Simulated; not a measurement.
# Sr3OCr, r2SCAN with spin-orbit coupling: a self-consistent calculation at fixed positions

Program: an electronic-structure code (development build), plane waves with its own PAW datasets. The cell is a known structure type with other elements put in, at an estimated volume. It was generated, and needn't be a real material.

## Input

Lengths are in Å, energies in eV and positions fractional. Keys for the starting density, mixing and convergence are left out.

```yaml
crystal:
  lattice:
    - [5.011948, 0.0, 0.0]
    - [0.0, 5.011948, 0.0]
    - [0.0, 0.0, 5.011948]
  atoms:
    - { symbol: Sr, position: [0.0, 0.5, 0.5] }
    - { symbol: Sr, position: [0.5, 0.0, 0.5] }
    - { symbol: Sr, position: [0.5, 0.5, 0.0] }
    - { symbol: O, position: [0.5, 0.5, 0.5] }
    - { symbol: Cr, position: [0.0, 0.0, 0.0], spin: 3, spin_axis: [0.0, 0.0, 1.0] }
kpoints:
  mp_grid: { grid: [4, 4, 4], shift: [0.0, 0.0, 0.0] }
magnetization:
  noncollinear: true
  spin_orbit: true
scf:
  occupations: { method: cold, width: 0.105 }
hamiltonian:
  pseudopotentials: { kind: paw_fr }
  xc: r2scan
basis:
  ecutwfc: 500
```

## Result

- Free energy: -14604.2905 eV per cell, -2920.8581 eV per atom (its zero depends on the PAW datasets)
- Energy extrapolated to zero smearing: -14604.2922 eV per cell
- Valence electrons: 50
- k-points at the start of the run: 18
- Spin: spinor wavefunctions
- Total spin moment of the cell: about (0.0, 0.0, 5.0) μB

Electrons near each atom are the smooth valence density's integral over a sphere (radii in Å: Sr 1.40, O 0.95, Cr 1.40). The spheres may overlap, only waves up to 11 Å⁻¹ are summed, and the values aren't ionic charges. The spin moments are the program's own, under a smooth weight round each atom that overlaps its neighbours', so an atom can show some of a neighbour's spin and they needn't add up to the total.

| Atom | Electrons | Spin moment (x, y, z), μB |
|---|---|---|
| Sr 1 | 8.13 | 0.00, 0.00, 0.02 |
| Sr 2 | 8.13 | 0.00, 0.00, 0.02 |
| Sr 3 | 8.13 | 0.00, 0.00, 0.02 |
| O 4 | 5.71 | 0.00, 0.00, 0.02 |
| Cr 5 | 12.88 | 0.00, 0.00, 3.74 |

Long-wave Fourier components of the smooth valence density, as its integral over the cell times exp(-iG·r), in electrons:

| h k l | d, Å | Re | Im |
|---|---|---|---|
| 0 0 1 | 5.012 | -0.68 | 0.00 |
| 0 1 0 | 5.012 | -0.68 | 0.00 |
| 1 0 0 | 5.012 | -0.68 | 0.00 |
| 0 1 1 | 3.544 | 9.83 | 0.00 |
| 0 1 -1 | 3.544 | 9.83 | 0.00 |
| 1 0 1 | 3.544 | 9.83 | 0.00 |
| 1 0 -1 | 3.544 | 9.83 | 0.00 |
| 1 1 0 | 3.544 | 9.83 | 0.00 |
| 1 -1 0 | 3.544 | 9.83 | 0.00 |
| 1 1 1 | 2.894 | 17.8 | 0.00 |
| 1 1 -1 | 2.894 | 17.8 | 0.00 |
| 1 -1 1 | 2.894 | 17.8 | 0.00 |
| 1 -1 -1 | 2.894 | 17.8 | 0.00 |
| 0 0 2 | 2.506 | 23.4 | 0.00 |

This state isn't known to be the ground state.
